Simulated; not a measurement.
# NaZn4As3, a composed functional: a self-consistent calculation at fixed positions

Program: an electronic-structure code (development build), plane waves with its own PAW datasets. The cell is strained, with displaced atoms. It was generated, and needn't be a real material.

## Input

Lengths are in Å, energies in eV and positions fractional. Keys for the starting density, mixing and convergence are left out.

```yaml
crystal:
  lattice:
    - [2.157118, 3.663599, 0.007249]
    - [-2.108182, 3.635346, 0.024298]
    - [-0.061102, -2.385134, 10.982774]
  atoms:
    - { symbol: Na, position: [0.513474, 0.478853, 0.483448] }
    - { symbol: Zn, position: [0.051297, 0.104723, 0.273261] }
    - { symbol: Zn, position: [0.915967, 0.904724, 0.721846] }
    - { symbol: Zn, position: [0.316515, 0.289577, 0.894021] }
    - { symbol: Zn, position: [0.711597, 0.710937, 0.110811] }
    - { symbol: As, position: [0.21601, 0.269187, 0.680522] }
    - { symbol: As, position: [0.782338, 0.793863, 0.328332] }
    - { symbol: As, position: [0.983709, 0.997701, 0.997229] }
kpoints:
  mp_grid: { grid: [5, 5, 2], shift: [0.0, 0.0, 0.0] }
magnetization:
  spin_polarized: false
scf:
  occupations: { method: fermi_dirac }
  lower_state_search: "off"
hamiltonian:
  pseudopotentials: { kind: paw }
  xc: { exchange: { slater: 0.72, rpw86: 0.28 }, correlation: lda }
basis:
  ecutwfc: 420
```

## Result

- Free energy: -29064.3958 eV per cell, -3633.0495 eV per atom (its zero depends on the PAW datasets)
- Energy extrapolated to zero smearing: -29064.3824 eV per cell
- Valence electrons: 102
- k-points at the start of the run: 26
- Spin: not polarised

Electrons near each atom are the smooth valence density's integral over a sphere (radii in Å: Na 1.40, Zn 1.40, As 1.40). The spheres may overlap, only waves up to 11 Å⁻¹ are summed, and the values aren't ionic charges.

| Atom | Electrons |
|---|---|
| Na 1 | 8.24 |
| Zn 2 | 11.28 |
| Zn 3 | 11.29 |
| Zn 4 | 11.23 |
| Zn 5 | 11.17 |
| As 6 | 14.24 |
| As 7 | 14.26 |
| As 8 | 14.04 |

Long-wave Fourier components of the smooth valence density, as its integral over the cell times exp(-iG·r), in electrons:

| h k l | d, Å | Re | Im |
|---|---|---|---|
| 0 0 1 | 10.993 | 7.17 | -0.61 |
| 0 0 2 | 5.496 | -10.5 | 2.23 |
| 1 0 0 | 3.680 | 19.8 | 4.07 |
| 0 0 3 | 3.664 | 27.1 | -2.71 |
| 0 1 0 | 3.643 | 16.4 | -1.58 |
| 1 1 -1 | 3.623 | 16.8 | 2.11 |
| 1 0 -1 | 3.616 | -14.4 | 0.48 |
| 1 1 0 | 3.570 | -9.22 | 7.85 |
| 0 1 -1 | 3.565 | -8.67 | 3.14 |
| 1 0 1 | 3.375 | 31.0 | -0.76 |
| 0 1 1 | 3.360 | 30.5 | -2.15 |
| 1 1 -2 | 3.326 | 27.8 | -3.51 |
| 1 0 -2 | 3.233 | -16.7 | 3.32 |
| 1 1 1 | 3.205 | -15.7 | -2.38 |

This state isn't known to be the ground state.
